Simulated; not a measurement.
# OsAlB2O6, a composed functional +U: a self-consistent calculation at fixed positions

Program: an electronic-structure code (development build), plane waves with its own PAW datasets. The cell is a crystal's, with a point defect. It was generated, and needn't be a real material.

## Input

Lengths are in Å, energies in eV and positions fractional. Keys for the starting density, mixing and convergence are left out.

```yaml
crystal:
  lattice:
    - [4.451101, 0.017122, 0.065974]
    - [-2.210723, 3.714399, -0.010039]
    - [-2.152892, 1.259623, 4.398534]
  atoms:
    - { symbol: Os, position: [0.980465, 0.995649, 0.989494] }
    - { symbol: Al, position: [0.499979, 0.505696, 0.523921] }
    - { symbol: B, position: [0.264917, 0.759232, 0.752452] }
    - { symbol: B, position: [0.745999, 0.26169, 0.24559] }
    - { symbol: O, position: [0.96447, 0.748202, 0.746666] }
    - { symbol: O, position: [0.237756, 0.433951, 0.746018] }
    - { symbol: O, position: [0.57199, 0.065983, 0.780971] }
    - { symbol: O, position: [0.072702, 0.262607, 0.248089] }
    - { symbol: O, position: [0.731808, 0.55303, 0.230191] }
    - { symbol: O, position: [0.443025, 0.91294, 0.262433] }
kpoints:
  mp_grid: { grid: [5, 5, 4], shift: [0.5, 0.0, 0.0] }
magnetization:
  spin_polarized: false
scf:
  occupations: { method: fermi_dirac }
  lower_state_search: "off"
hamiltonian:
  pseudopotentials: { kind: paw }
  xc: { exchange: r2scan, correlation: pbesol }
  hubbard:
    projectors: atomic
    sites: [{ species: Os, l: d, u: 1.76, j: 0.49 }]
basis:
  ecutwfc: 500
```

## Result

- Free energy: -15688.5701 eV per cell, -1568.8570 eV per atom (its zero depends on the PAW datasets)
- Energy extrapolated to zero smearing: -15688.4971 eV per cell
- Valence electrons: 61
- k-points at the start of the run: 51
- Spin: not polarised

Electrons near each atom are the smooth valence density's integral over a sphere (radii in Å: Os 1.40, Al 1.40, B 1.15, O 0.95). The spheres may overlap, only waves up to 11 Å⁻¹ are summed, and the values aren't ionic charges.

| Atom | Electrons |
|---|---|
| Os 1 | 16.80 |
| Al 2 | 4.36 |
| B 3 | 5.94 |
| B 4 | 5.50 |
| O 5 | 6.20 |
| O 6 | 6.22 |
| O 7 | 6.23 |
| O 8 | 6.07 |
| O 9 | 6.25 |
| O 10 | 6.07 |

Eigenvalues of the Hubbard occupation matrices (for one spin):

- Os 1 5d: 0.56 0.59 0.74 0.95 0.96

Long-wave Fourier components of the smooth valence density, as its integral over the cell times exp(-iG·r), in electrons:

| h k l | d, Å | Re | Im |
|---|---|---|---|
| 0 0 1 | 4.422 | 11.9 | 0.88 |
| 1 0 0 | 3.714 | 9.69 | 0.60 |
| 1 -1 -1 | 3.640 | 8.51 | 0.85 |
| 0 1 0 | 3.573 | 8.82 | 0.58 |
| 1 -1 0 | 3.330 | 4.84 | 1.96 |
| 1 0 -1 | 3.273 | 4.66 | 0.41 |
| 0 1 1 | 3.263 | 6.13 | 1.13 |
| 1 0 1 | 2.549 | 11.1 | 3.68 |
| 1 -1 -2 | 2.477 | 12.4 | 1.54 |
| 0 1 -1 | 2.462 | 10.5 | -1.33 |
| 2 -1 -1 | 2.225 | -2.57 | 2.08 |
| 0 0 2 | 2.211 | -15.9 | 1.45 |
| 1 -1 1 | 2.197 | 6.64 | -0.33 |
| 1 1 0 | 2.174 | -2.20 | 0.81 |

This state isn't known to be the ground state.
